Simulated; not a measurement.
# MnSnLi2S4, r2SCAN: a self-consistent calculation at fixed positions

Program: an electronic-structure code (development build), plane waves with its own PAW datasets. The cell is a known structure type with other elements put in, at an estimated volume. It was generated, and needn't be a real material.

## Input

Lengths are in Å, energies in eV and positions fractional. Keys for the starting density, mixing and convergence are left out.

```yaml
crystal:
  lattice:
    - [4.35612103, 4.42135531, 0.0]
    - [4.35612103, -4.42135531, 0.0]
    - [4.36278571, 0.0, -4.38875718]
  atoms:
    - { symbol: Mn, position: [0.0054, 0.9946, 0.5] }
    - { symbol: Sn, position: [0.25505, 0.74495, 0.0] }
    - { symbol: Li, position: [0.7966, 0.2034, 0.0] }
    - { symbol: Li, position: [0.5373, 0.4627, 0.5] }
    - { symbol: S, position: [0.6156, 0.8502, 0.9741] }
    - { symbol: S, position: [0.1498, 0.3844, 0.0259] }
    - { symbol: S, position: [0.3335, 0.0803, 0.5618] }
    - { symbol: S, position: [0.9197, 0.6665, 0.4382] }
kpoints:
  mp_grid: { grid: [4, 4, 4], shift: [0.5, 0.5, 0.0] }
magnetization:
  spin_polarized: true
scf:
  occupations: { method: fermi_dirac }
hamiltonian:
  pseudopotentials: { kind: paw }
  xc: r2scan
basis:
  ecutwfc: 500
```

## Result

- Free energy: -13983.3167 eV per cell, -1747.9146 eV per atom (its zero depends on the PAW datasets)
- Energy extrapolated to zero smearing: -13983.3167 eV per cell
- Valence electrons: 59
- k-points at the start of the run: 22
- Spin: collinear
- Total spin moment of the cell: about 5.0 μB

Electrons near each atom are the smooth valence density's integral over a sphere (radii in Å: Mn 1.40, Sn 1.40, Li 1.40, S 1.32). The spheres may overlap, only waves up to 11 Å⁻¹ are summed, and the values aren't ionic charges. The spin moments are the program's own, from other spheres that don't overlap.

| Atom | Electrons | Spin moment, μB |
|---|---|---|
| Mn 1 | 14.26 | 4.11 |
| Sn 2 | 12.88 | 0.02 |
| Li 3 | 2.42 | 0.00 |
| Li 4 | 2.65 | 0.01 |
| S 5 | 5.56 | 0.04 |
| S 6 | 5.56 | 0.04 |
| S 7 | 5.56 | 0.04 |
| S 8 | 5.56 | 0.04 |

Long-wave Fourier components of the smooth valence density, as its integral over the cell times exp(-iG·r), in electrons:

| h k l | d, Å | Re | Im |
|---|---|---|---|
| 0 1 1 | 5.070 | -11.3 | 11.4 |
| 1 0 1 | 5.070 | -11.3 | -11.4 |
| 0 1 0 | 5.065 | 11.8 | 11.2 |
| 1 0 0 | 5.065 | 11.8 | -11.2 |
| 1 -1 0 | 4.421 | 2.64 | 0.00 |
| 0 0 1 | 4.389 | -1.47 | 0.00 |
| 1 1 1 | 4.356 | -1.52 | 0.00 |
| 1 -1 1 | 3.115 | -21.4 | 14.0 |
| 1 -1 -1 | 3.115 | -21.4 | 14.0 |
| 0 2 1 | 3.103 | -22.6 | 7.81 |
| 2 0 1 | 3.103 | -22.6 | -7.81 |
| 1 1 2 | 3.094 | 12.1 | 0.00 |
| 1 1 0 | 3.089 | 12.1 | 0.00 |
| 1 -2 -1 | 2.661 | -8.54 | 4.68 |

This state isn't known to be the ground state.
